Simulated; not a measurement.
# C4OH5, LC-ωPBE: a self-consistent calculation at fixed positions

Program: an electronic-structure code (development build), plane waves with its own PAW datasets. The system is an isolated atom, molecule or cluster in a periodic box.

## Input

Lengths are in Å, energies in eV and positions fractional. Keys for the starting density, mixing and convergence are left out.

```yaml
crystal:
  lattice:
    - [12.767834, 0.0, 0.0]
    - [0.0, 13.159895, 0.0]
    - [0.0, 0.0, 11.439502]
  atoms:
    - { symbol: C, position: [0.490774754, 0.383781016, 0.54230075] }
    - { symbol: C, position: [0.566433462, 0.337427724, 0.456511217], spin: 1.0 }
    - { symbol: O, position: [0.389520637, 0.334484036, 0.520435265] }
    - { symbol: C, position: [0.480062153, 0.500261878, 0.524012801] }
    - { symbol: C, position: [0.474108104, 0.58831418, 0.515956369] }
    - { symbol: H, position: [0.516111729, 0.364251393, 0.628389221] }
    - { symbol: H, position: [0.645064921, 0.357962087, 0.491682108] }
    - { symbol: H, position: [0.560226067, 0.37815661, 0.371610779] }
    - { symbol: H, position: [0.354935079, 0.340194743, 0.598727912] }
    - { symbol: H, position: [0.466418017, 0.665515964, 0.504738506] }
kpoints:
  mp_grid: { grid: [1, 1, 1], shift: [0, 0, 0] }
magnetization:
  spin_polarized: true
scf:
  occupations: { method: fermi_dirac }
hamiltonian:
  pseudopotentials: { kind: paw }
  xc: lc_wpbe
basis:
  ecutwfc: 420
```

## Result

- Free energy: -1648.8706 eV per cell, -164.8871 eV per atom (its zero depends on the PAW datasets)
- Valence electrons: 27
- k-points at the start of the run: 1
- Spin: collinear
- Total spin moment of the cell: about 1.0 μB

Electrons near each atom are the smooth valence density's integral over a sphere (radii in Å: C 1.06, O 0.95, H 0.66). The spheres may overlap, only waves up to 11 Å⁻¹ are summed, and the values aren't ionic charges. The spin moments are the program's own, from other spheres that don't overlap.

| Atom | Electrons | Spin moment, μB |
|---|---|---|
| C 1 | 4.69 | 0.00 |
| C 2 | 4.21 | 0.19 |
| O 3 | 5.90 | 0.01 |
| C 4 | 4.61 | 0.01 |
| C 5 | 4.67 | 0.01 |
| H 6 | 0.92 | 0.00 |
| H 7 | 0.85 | 0.00 |
| H 8 | 0.84 | 0.00 |
| H 9 | 0.98 | 0.00 |
| H 10 | 0.91 | 0.00 |

Long-wave Fourier components of the smooth valence density, as its integral over the cell times exp(-iG·r), in electrons:

| h k l | d, Å | Re | Im |
|---|---|---|---|
| 0 1 0 | 13.160 | -18.1 | -11.1 |
| 1 0 0 | 12.768 | -23.6 | -3.34 |
| 0 0 1 | 11.440 | -25.0 | 2.06 |
| 1 1 0 | 9.164 | 14.8 | 10.8 |
| 1 -1 0 | 9.164 | 17.5 | -6.80 |
| 0 1 1 | 8.634 | 17.2 | 8.41 |
| 0 1 -1 | 8.634 | 16.2 | 11.7 |
| 1 0 1 | 8.520 | 23.5 | 1.47 |
| 1 0 -1 | 8.520 | 20.2 | 5.14 |
| 1 1 1 | 7.152 | -14.9 | -9.53 |
| 1 1 -1 | 7.152 | -12.3 | -10.2 |
| 1 -1 1 | 7.152 | -16.9 | 8.57 |
| 1 -1 -1 | 7.152 | -15.7 | 3.27 |
| 0 2 0 | 6.580 | 0.19 | 10.8 |

This state isn't known to be the ground state.
